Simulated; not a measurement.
# As2Mg2Li2B, BLYP: a self-consistent calculation at fixed positions

Program: an electronic-structure code (development build), plane waves with its own PAW datasets. The cell is a crystal's, with a point defect. It was generated, and needn't be a real material.

## Input

Lengths are in Å, energies in eV and positions fractional. Keys for the starting density, mixing and convergence are left out.

```yaml
crystal:
  lattice:
    - [4.237223, -0.011593, 0.00597]
    - [-0.011593, 4.219751, 0.049233]
    - [0.009637, 0.079473, 6.64458]
  atoms:
    - { symbol: As, position: [0.238364, 0.25316, 0.222001] }
    - { symbol: As, position: [0.749887, 0.744054, 0.786973] }
    - { symbol: Mg, position: [0.758541, 0.258326, 0.006878] }
    - { symbol: Mg, position: [0.250119, 0.750696, 0.006964] }
    - { symbol: Li, position: [0.242706, 0.249169, 0.635796] }
    - { symbol: Li, position: [0.73339, 0.753106, 0.360655] }
    - { symbol: B, position: [0.285554, 0.7301, 0.503166] }
kpoints:
  mp_grid: { grid: [4, 4, 3], shift: [0.0, 0.0, 0.0] }
magnetization:
  spin_polarized: false
scf:
  occupations: { method: fermi_dirac }
  lower_state_search: "off"
hamiltonian:
  pseudopotentials: { kind: paw }
  xc: blyp
basis:
  ecutwfc: 420
```

## Result

- Free energy: -14152.7289 eV per cell, -2021.8184 eV per atom (its zero depends on the PAW datasets)
- Energy extrapolated to zero smearing: -14152.6667 eV per cell
- Valence electrons: 59
- k-points at the start of the run: 26
- Spin: not polarised

Electrons near each atom are the smooth valence density's integral over a sphere (radii in Å: As 1.40, Mg 1.40, Li 1.40, B 1.15). The spheres may overlap, only waves up to 11 Å⁻¹ are summed, and the values aren't ionic charges.

| Atom | Electrons |
|---|---|
| As 1 | 14.26 |
| As 2 | 14.23 |
| Mg 3 | 9.28 |
| Mg 4 | 9.28 |
| Li 5 | 2.69 |
| Li 6 | 2.72 |
| B 7 | 2.32 |

Long-wave Fourier components of the smooth valence density, as its integral over the cell times exp(-iG·r), in electrons:

| h k l | d, Å | Re | Im |
|---|---|---|---|
| 0 0 1 | 6.643 | 17.7 | -0.93 |
| 1 0 0 | 4.237 | 0.72 | -1.99 |
| 0 1 0 | 4.219 | -1.30 | 2.05 |
| 0 1 1 | 3.600 | -19.4 | -1.30 |
| 1 0 1 | 3.577 | -17.9 | 1.78 |
| 1 0 -1 | 3.568 | 20.0 | 2.96 |
| 0 1 -1 | 3.524 | 18.6 | -0.84 |
| 0 0 2 | 3.322 | -3.85 | -0.26 |
| 1 -1 0 | 2.998 | 8.39 | 1.34 |
| 1 1 0 | 2.981 | -8.37 | -2.09 |
| 1 -1 -1 | 2.748 | -12.3 | -1.00 |
| 1 1 1 | 2.739 | 10.6 | -1.10 |
| 1 -1 1 | 2.718 | -9.62 | -0.06 |
| 1 1 -1 | 2.701 | 11.1 | -0.24 |

This state isn't known to be the ground state.
